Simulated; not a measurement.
# Ag3Bi3Se6, BLYP: a self-consistent calculation at fixed positions

Program: an electronic-structure code (development build), plane waves with its own PAW datasets. The cell is a crystal's, with a point defect. It was generated, and needn't be a real material.

## Input

Lengths are in Å, energies in eV and positions fractional. Keys for the starting density, mixing and convergence are left out.

```yaml
crystal:
  lattice:
    - [4.239299, 0.020778, 0.002725]
    - [-2.101656, 3.780258, 0.009944]
    - [0.012821, 0.061438, 18.833626]
  atoms:
    - { symbol: Ag, position: [0.016005, 0.033672, 0.003446] }
    - { symbol: Bi, position: [0.943115, 0.876831, 0.492777] }
    - { symbol: Ag, position: [0.312347, 0.61316, 0.674572] }
    - { symbol: Ag, position: [0.641668, 0.294564, 0.32783] }
    - { symbol: Se, position: [0.349657, 0.653536, 0.169673] }
    - { symbol: Bi, position: [0.712396, 0.375904, 0.838618] }
    - { symbol: Se, position: [0.039132, 0.062173, 0.252792] }
    - { symbol: Se, position: [0.981205, 0.978315, 0.75673] }
    - { symbol: Se, position: [0.305759, 0.697646, 0.930441] }
    - { symbol: Se, position: [0.691204, 0.329817, 0.075698] }
    - { symbol: Se, position: [0.325429, 0.626536, 0.407142] }
    - { symbol: Bi, position: [0.669375, 0.319831, 0.590338] }
kpoints:
  mp_grid: { grid: [5, 5, 1], shift: [0.0, 0.5, 0.5] }
magnetization:
  spin_polarized: false
scf:
  occupations: { method: fermi_dirac, width: 0.041 }
  lower_state_search: "off"
hamiltonian:
  pseudopotentials: { kind: paw }
  xc: blyp
basis:
  ecutwfc: 420
```

## Result

- Free energy: -92973.0714 eV per cell, -7747.7560 eV per atom (its zero depends on the PAW datasets)
- Energy extrapolated to zero smearing: -92973.0449 eV per cell
- Valence electrons: 198
- k-points at the start of the run: 13
- Spin: not polarised

Electrons near each atom are the smooth valence density's integral over a sphere (radii in Å: Ag 1.40, Bi 1.40, Se 1.40). The spheres may overlap, only waves up to 11 Å⁻¹ are summed, and the values aren't ionic charges.

| Atom | Electrons |
|---|---|
| Ag 1 | 17.94 |
| Bi 2 | 12.85 |
| Ag 3 | 18.01 |
| Ag 4 | 17.95 |
| Se 5 | 14.61 |
| Bi 6 | 12.71 |
| Se 7 | 14.82 |
| Se 8 | 15.03 |
| Se 9 | 14.99 |
| Se 10 | 14.79 |
| Se 11 | 14.98 |
| Bi 12 | 12.96 |

Long-wave Fourier components of the smooth valence density, as the integral over the cell of the density times exp(-iG·r), in electrons:

| h k l | d, Å | Re | Im |
|---|---|---|---|
| 0 0 1 | 18.833 | 5.29 | -3.69 |
| 0 0 2 | 9.417 | -2.96 | 2.82 |
| 0 0 3 | 6.278 | 20.7 | -3.46 |
| 0 0 4 | 4.708 | 6.49 | 2.71 |
| 0 1 0 | 3.791 | -6.76 | 0.44 |
| 0 0 5 | 3.767 | 2.86 | -0.53 |
| 0 1 1 | 3.720 | -3.30 | -7.04 |
| 1 0 0 | 3.715 | 4.49 | -5.01 |
| 0 1 -1 | 3.712 | 21.7 | -2.90 |
| 1 -1 0 | 3.685 | -1.25 | 6.70 |
| 1 0 1 | 3.648 | 9.14 | 5.89 |
| 1 0 -1 | 3.642 | 8.09 | -9.81 |
| 1 -1 -1 | 3.618 | 0.37 | 0.53 |
| 1 -1 1 | 3.615 | -1.15 | 2.23 |

This state isn't known to be the ground state.
